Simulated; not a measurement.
# Cr3Sn8, PBE: a self-consistent calculation at fixed positions

Program: an electronic-structure code (development build), plane waves with its own PAW datasets. The cell is a crystal's, with a point defect. It was generated, and needn't be a real material.

## Input

Lengths are in Å, energies in eV and positions fractional. Keys for the starting density, mixing and convergence are left out.

```yaml
crystal:
  lattice:
    - [0.019108, 5.528308, -0.067306]
    - [0.22004, -2.878439, 9.585818]
    - [4.743214, 2.780803, 0.084164]
  atoms:
    - { symbol: Cr, position: [0.890033, 0.755069, 0.000982] }
    - { symbol: Cr, position: [0.128202, 0.250598, 0.990073] }
    - { symbol: Cr, position: [0.096869, 0.239181, 0.50097] }
    - { symbol: Sn, position: [0.589119, 0.159137, 0.003061] }
    - { symbol: Sn, position: [0.404659, 0.833036, 0.009641] }
    - { symbol: Sn, position: [0.688645, 0.339496, 0.50395] }
    - { symbol: Sn, position: [0.859278, 0.684895, 0.477415] }
    - { symbol: Sn, position: [0.806244, 0.010535, 0.37554] }
    - { symbol: Sn, position: [0.15439, 0.996934, 0.675504] }
    - { symbol: Sn, position: [0.382463, 0.490283, 0.171625] }
    - { symbol: Sn, position: [0.069001, 0.49332, 0.835545] }
kpoints:
  mp_grid: { grid: [4, 2, 4], shift: [0.0, 0.0, 0.0] }
magnetization:
  spin_polarized: false
scf:
  occupations: { method: fermi_dirac }
  lower_state_search: "off"
hamiltonian:
  pseudopotentials: { kind: paw }
  xc: pbe
basis:
  ecutwfc: 420
```

## Result

- Free energy: -58323.7839 eV per cell, -5302.1622 eV per atom (its zero depends on the PAW datasets)
- Energy extrapolated to zero smearing: -58323.6058 eV per cell
- Valence electrons: 154
- k-points at the start of the run: 20
- Spin: not polarised

Electrons near each atom are the smooth valence density's integral over a sphere (radii in Å: Cr 1.40, Sn 1.40). The spheres may overlap, only waves up to 11 Å⁻¹ are summed, and the values aren't ionic charges.

| Atom | Electrons |
|---|---|
| Cr 1 | 13.14 |
| Cr 2 | 13.31 |
| Cr 3 | 13.38 |
| Sn 4 | 12.26 |
| Sn 5 | 12.22 |
| Sn 6 | 12.25 |
| Sn 7 | 12.22 |
| Sn 8 | 12.26 |
| Sn 9 | 12.24 |
| Sn 10 | 12.23 |
| Sn 11 | 12.19 |

Long-wave Fourier components of the smooth valence density, as its integral over the cell times exp(-iG·r), in electrons:

| h k l | d, Å | Re | Im |
|---|---|---|---|
| 0 1 0 | 9.541 | 2.72 | -14.0 |
| 0 2 0 | 4.771 | -13.9 | 1.85 |
| 0 0 1 | 4.729 | 9.84 | 0.39 |
| 1 -1 0 | 4.665 | 10.3 | 3.27 |
| 1 0 1 | 4.649 | -3.55 | -3.43 |
| 1 -1 1 | 4.640 | 0.49 | -1.05 |
| 1 0 0 | 4.566 | 22.9 | -0.26 |
| 0 1 1 | 4.322 | -0.35 | 13.0 |
| 0 1 -1 | 4.157 | -4.16 | 8.46 |
| 1 -2 0 | 3.895 | -17.6 | -2.71 |
| 1 1 1 | 3.832 | 1.59 | 1.61 |
| 1 -2 1 | 3.819 | 0.16 | 4.68 |
| 1 1 0 | 3.728 | -11.5 | 4.32 |
| 0 2 1 | 3.444 | -11.7 | 3.75 |

This state isn't known to be the ground state.
